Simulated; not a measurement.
# Rb2KF6V, r2SCAN +U: a self-consistent calculation at fixed positions

Program: an electronic-structure code (development build), plane waves with its own PAW datasets. The cell is strained, with displaced atoms. It was generated, and needn't be a real material.

## Input

Lengths are in Å, energies in eV and positions fractional. Keys for the starting density, mixing and convergence are left out.

```yaml
crystal:
  lattice:
    - [-0.127125, 4.453154, 4.647189]
    - [4.127836, 0.1306, 4.389465]
    - [4.263084, 4.330678, -0.004648]
  atoms:
    - { symbol: Rb, position: [0.266472, 0.228338, 0.284246] }
    - { symbol: Rb, position: [0.762507, 0.746995, 0.720341] }
    - { symbol: K, position: [0.503736, 0.478654, 0.526644] }
    - { symbol: F, position: [0.792695, 0.202358, 0.227397] }
    - { symbol: F, position: [0.193103, 0.800475, 0.221853] }
    - { symbol: F, position: [0.189517, 0.761648, 0.819948] }
    - { symbol: F, position: [0.81085, 0.228407, 0.746975] }
    - { symbol: F, position: [0.229149, 0.236042, 0.767558] }
    - { symbol: F, position: [0.775256, 0.802531, 0.199545] }
    - { symbol: V, position: [0.017764, 0.992188, 0.9932], spin: 2.0 }
kpoints:
  mp_grid: { grid: [4, 4, 4], shift: [0.5, 0.0, 0.0] }
magnetization:
  spin_polarized: true
  magnetic_field: -3.09
scf:
  occupations: { method: gaussian, width: 0.0276 }
hamiltonian:
  pseudopotentials: { kind: paw }
  xc: r2scan
  hubbard:
    projectors: all-electron-ortho-atomic
    sites: [{ species: V, l: d, u_eff: 4.41 }]
basis:
  ecutwfc: 500
```

## Result

- Free energy: -15885.4491 eV per cell, -1588.5449 eV per atom (its zero depends on the PAW datasets)
- Energy extrapolated to zero smearing: -15885.4491 eV per cell
- Valence electrons: 82
- k-points at the start of the run: 32
- Spin: collinear
- Total spin moment of the cell: about -2.0 μB

Electrons near each atom are the smooth valence density's integral over a sphere (radii in Å: Rb 1.40, K 1.40, F 0.96, V 1.40). The spheres may overlap, only waves up to 11 Å⁻¹ are summed, and the values aren't ionic charges. The spin moments are the program's own, from other spheres that don't overlap.

| Atom | Electrons | Spin moment, μB |
|---|---|---|
| Rb 1 | 7.45 | 0.00 |
| Rb 2 | 7.46 | 0.00 |
| K 3 | 7.97 | 0.00 |
| F 4 | 6.79 | 0.00 |
| F 5 | 6.83 | -0.01 |
| F 6 | 6.85 | -0.01 |
| F 7 | 6.78 | 0.00 |
| F 8 | 6.76 | -0.01 |
| F 9 | 6.76 | -0.01 |
| V 10 | 13.76 | -1.39 |

Eigenvalues of the Hubbard occupation matrices (spin up; spin down):

- V 10 3d: 0.06 0.07 0.10 0.15 0.20; 0.11 0.16 0.23 0.99 0.99

Long-wave Fourier components of the smooth valence density, as its integral over the cell times exp(-iG·r), in electrons:

| h k l | d, Å | Re | Im |
|---|---|---|---|
| 1 0 0 | 5.228 | 14.2 | -0.75 |
| 0 0 1 | 5.045 | 8.50 | 1.45 |
| 1 1 1 | 5.033 | 12.2 | 0.09 |
| 0 1 0 | 4.842 | 12.2 | -0.75 |
| 1 1 0 | 4.509 | 17.7 | 2.73 |
| 1 0 1 | 4.321 | 18.8 | -1.71 |
| 0 1 1 | 4.253 | 18.8 | 0.22 |
| 2 1 1 | 3.213 | 13.4 | -1.07 |
| 1 0 -1 | 3.191 | 13.5 | -3.08 |
| 1 1 2 | 3.038 | 11.7 | -0.18 |
| 0 1 -1 | 3.034 | 11.6 | 9.50 |
| 1 -1 0 | 3.025 | 13.7 | -2.49 |
| 1 2 1 | 3.006 | 11.9 | 0.17 |
| 2 1 0 | 2.785 | 7.41 | -0.52 |

This state isn't known to be the ground state.
